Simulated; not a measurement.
# K4HgP2, BLYP: a self-consistent calculation at fixed positions

Program: an electronic-structure code (development build), plane waves with its own PAW datasets. The cell is a slab in vacuum. It was generated, and needn't be a real material.

## Input

Lengths are in Å, energies in eV and positions fractional. Keys for the starting density, mixing and convergence are left out.

```yaml
crystal:
  lattice:
    - [5.910417, 0.0, 0.0]
    - [3.056634, 4.913406, 0.0]
    - [0.0, 0.0, 19.675527]
  atoms:
    - { symbol: K, position: [0.1936, 0.167014, 0.315598] }
    - { symbol: K, position: [0.520846, 0.501376, 0.157047] }
    - { symbol: Hg, position: [0.845146, 0.85842, 0.237845] }
    - { symbol: P, position: [0.861642, 0.842577, 0.364417] }
    - { symbol: P, position: [0.848744, 0.829826, 0.111549] }
    - { symbol: K, position: [0.173366, 0.163152, 0.060551] }
    - { symbol: K, position: [0.518111, 0.523133, 0.417349] }
kpoints:
  mp_grid: { grid: [4, 4, 1], shift: [0.5, 0.0, 0.0] }
magnetization:
  spin_polarized: false
scf:
  occupations: { method: fermi_dirac, width: 0.0181 }
  lower_state_search: "off"
hamiltonian:
  pseudopotentials: { kind: paw }
  xc: blyp
basis:
  ecutwfc: 420
```

## Result

- Free energy: -21537.3002 eV per cell, -3076.7572 eV per atom (its zero depends on the PAW datasets)
- Energy extrapolated to zero smearing: -21537.3002 eV per cell
- Valence electrons: 66
- k-points at the start of the run: 8
- Spin: not polarised

Electrons near each atom are the smooth valence density's integral over a sphere (radii in Å: K 1.40, Hg 1.40, P 1.39). The spheres may overlap, only waves up to 11 Å⁻¹ are summed, and the values aren't ionic charges.

| Atom | Electrons |
|---|---|
| K 1 | 7.83 |
| K 2 | 7.83 |
| Hg 3 | 18.66 |
| P 4 | 4.28 |
| P 5 | 4.29 |
| K 6 | 7.81 |
| K 7 | 7.81 |

Long-wave Fourier components of the smooth valence density, as its integral over the cell times exp(-iG·r), in electrons:

| h k l | d, Å | Re | Im |
|---|---|---|---|
| 0 0 1 | 19.675 | 3.90 | -49.8 |
| 0 0 2 | 9.838 | -17.3 | -2.98 |
| 0 0 3 | 6.559 | 0.20 | -2.44 |
| 1 1 0 | 5.111 | -2.02 | 9.20 |
| 1 0 0 | 5.019 | 5.90 | 8.84 |
| 1 1 1 | 4.947 | 7.56 | 2.06 |
| 1 1 -1 | 4.947 | -16.4 | -3.86 |
| 0 0 4 | 4.919 | 0.08 | -0.08 |
| 0 1 0 | 4.913 | 7.61 | 8.45 |
| 1 0 1 | 4.863 | 15.5 | -8.46 |
| 1 0 -1 | 4.863 | -5.73 | 4.99 |
| 0 1 1 | 4.767 | 14.7 | -10.7 |
| 0 1 -1 | 4.767 | -5.18 | 5.88 |
| 1 1 2 | 4.535 | 8.04 | -16.2 |

This state isn't known to be the ground state.
